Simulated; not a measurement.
# Pt8Eu2B2, a composed functional: a self-consistent calculation at fixed positions

Program: an electronic-structure code (development build), plane waves with its own PAW datasets. The cell is a slab in vacuum. It was generated, and needn't be a real material.

## Input

Lengths are in Å, energies in eV and positions fractional. Keys for the starting density, mixing and convergence are left out.

```yaml
crystal:
  lattice:
    - [9.453574, 0.0, 0.0]
    - [-1.494477, 5.362768, 0.0]
    - [0.0, 0.0, 20.4411601]
  atoms:
    - { symbol: Pt, position: [0.036066, 0.800889, 0.57828945] }
    - { symbol: Pt, position: [0.190489, 0.621148, 0.47816698] }
    - { symbol: Pt, position: [0.037153, 0.281589, 0.57592911] }
    - { symbol: Pt, position: [0.617305, 0.081204, 0.454226] }
    - { symbol: Pt, position: [0.455134, 0.752424, 0.55570309] }
    - { symbol: Pt, position: [0.612534, 0.593436, 0.45482728] }
    - { symbol: Eu, position: [0.325874, 0.188039, 0.5164082] }
    - { symbol: Pt, position: [0.874632, 0.467944, 0.48456723] }
    - { symbol: Pt, position: [0.777351, 0.896881, 0.54941957] }
    - { symbol: Eu, position: [0.969547, 0.01968, 0.41582767] }
    - { symbol: B, position: [0.225606, 0.64238, 0.58417233] }
    - { symbol: B, position: [0.418907, 0.751115, 0.44943906] }
kpoints:
  mp_grid: { grid: [2, 4, 1], shift: [0.5, 0.5, 0.0] }
magnetization:
  spin_polarized: false
scf:
  occupations: { method: fermi_dirac }
  lower_state_search: "off"
hamiltonian:
  pseudopotentials: { kind: paw }
  xc: { exchange: b88, correlation: lyp }
efield:
  axis: 3
  dipole_correction: true
basis:
  ecutwfc: 420
```

## Result

- Free energy: -118269.0848 eV per cell, -9855.7571 eV per atom (its zero depends on the PAW datasets)
- Energy extrapolated to zero smearing: -118268.5523 eV per cell
- Valence electrons: 184
- k-points at the start of the run: 4
- Spin: not polarised

Electrons near each atom are the smooth valence density's integral over a sphere (radii in Å: Pt 1.40, Eu 1.40, B 1.15). The spheres may overlap, only waves up to 11 Å⁻¹ are summed, and the values aren't ionic charges.

| Atom | Electrons |
|---|---|
| Pt 1 | 16.92 |
| Pt 2 | 17.03 |
| Pt 3 | 16.87 |
| Pt 4 | 16.87 |
| Pt 5 | 16.99 |
| Pt 6 | 16.90 |
| Eu 7 | 14.66 |
| Pt 8 | 16.80 |
| Pt 9 | 16.77 |
| Eu 10 | 14.64 |
| B 11 | 2.71 |
| B 12 | 2.72 |

Long-wave Fourier components of the smooth valence density, as its integral over the cell times exp(-iG·r), in electrons:

| h k l | d, Å | Re | Im |
|---|---|---|---|
| 0 0 1 | 20.441 | -171 | 7.89 |
| 0 0 2 | 10.221 | 136 | -13.0 |
| 1 0 0 | 9.107 | 18.3 | 8.05 |
| 1 0 1 | 8.318 | -5.06 | 0.87 |
| 1 0 -1 | 8.318 | -23.4 | -16.2 |
| 0 0 3 | 6.814 | -88.4 | 13.5 |
| 1 0 2 | 6.799 | -12.2 | -8.38 |
| 1 0 -2 | 6.799 | 19.7 | 21.4 |
| 1 0 3 | 5.456 | 27.9 | 13.2 |
| 1 0 -3 | 5.456 | -10.0 | -21.9 |
| 0 1 0 | 5.363 | 5.83 | 22.2 |
| 1 -1 0 | 5.282 | 0.74 | 21.4 |
| 0 1 1 | 5.187 | -9.72 | -19.8 |
| 0 1 -1 | 5.187 | 2.71 | -21.0 |

This state isn't known to be the ground state.
